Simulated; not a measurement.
# I4O3Cl4, PBE: a self-consistent calculation at fixed positions

Program: an electronic-structure code (development build), plane waves with its own PAW datasets. The cell is a crystal's, with a point defect. It was generated, and needn't be a real material.

## Input

Lengths are in Å, energies in eV and positions fractional. Keys for the starting density, mixing and convergence are left out.

```yaml
crystal:
  lattice:
    - [4.188584, 3.651259, -0.022541]
    - [-4.188798, 3.651506, -0.039323]
    - [0.016679, -0.070943, 8.145696]
  atoms:
    - { symbol: I, position: [0.222977, 0.268536, 0.126756] }
    - { symbol: I, position: [0.759848, 0.756239, 0.123354] }
    - { symbol: I, position: [0.779087, 0.214736, 0.868501] }
    - { symbol: I, position: [0.250021, 0.728591, 0.882087] }
    - { symbol: O, position: [0.987327, 0.980648, 0.99767] }
    - { symbol: O, position: [0.489321, 0.988034, 0.046633] }
    - { symbol: O, position: [0.986418, 0.574178, 0.98931] }
    - { symbol: Cl, position: [0.004331, 0.03438, 0.355544] }
    - { symbol: Cl, position: [0.510649, 0.496879, 0.366408] }
    - { symbol: Cl, position: [0.533321, 0.991226, 0.696143] }
    - { symbol: Cl, position: [0.057215, 0.52678, 0.670992] }
kpoints:
  mp_grid: { grid: [3, 3, 3], shift: [0.0, 0.5, 0.0] }
magnetization:
  spin_polarized: false
scf:
  occupations: { method: fermi_dirac }
  lower_state_search: "off"
hamiltonian:
  pseudopotentials: { kind: paw }
  xc: pbe
basis:
  ecutwfc: 420
```

## Result

- Free energy: -36055.0250 eV per cell, -3277.7295 eV per atom (its zero depends on the PAW datasets)
- Energy extrapolated to zero smearing: -36054.9163 eV per cell
- Valence electrons: 114
- k-points at the start of the run: 14
- Spin: not polarised

Electrons near each atom are the smooth valence density's integral over a sphere (radii in Å: I 1.40, O 0.95, Cl 1.28). The spheres may overlap, only waves up to 11 Å⁻¹ are summed, and the values aren't ionic charges.

| Atom | Electrons |
|---|---|
| I 1 | 15.04 |
| I 2 | 15.29 |
| I 3 | 15.26 |
| I 4 | 15.63 |
| O 5 | 5.78 |
| O 6 | 5.58 |
| O 7 | 5.89 |
| Cl 8 | 6.23 |
| Cl 9 | 6.15 |
| Cl 10 | 6.41 |
| Cl 11 | 6.37 |

Long-wave Fourier components of the smooth valence density, as its integral over the cell times exp(-iG·r), in electrons:

| h k l | d, Å | Re | Im |
|---|---|---|---|
| 0 0 1 | 8.145 | 47.4 | 0.47 |
| 0 1 0 | 5.505 | 5.98 | 3.57 |
| 1 0 0 | 5.504 | 11.0 | -0.17 |
| 0 1 -1 | 4.594 | 8.07 | 4.54 |
| 1 0 -1 | 4.582 | 8.81 | -0.60 |
| 1 0 1 | 4.539 | 8.44 | 1.10 |
| 0 1 1 | 4.528 | 4.91 | 4.76 |
| 1 -1 0 | 4.189 | -3.44 | 9.65 |
| 0 0 2 | 4.072 | 6.44 | 0.65 |
| 1 -1 1 | 3.731 | -9.35 | -42.7 |
| 1 -1 -1 | 3.719 | -2.29 | 47.8 |
| 1 1 0 | 3.651 | -3.95 | 6.18 |
| 1 1 -1 | 3.353 | -1.86 | -15.8 |
| 1 1 1 | 3.310 | -10.7 | 22.1 |

This state isn't known to be the ground state.
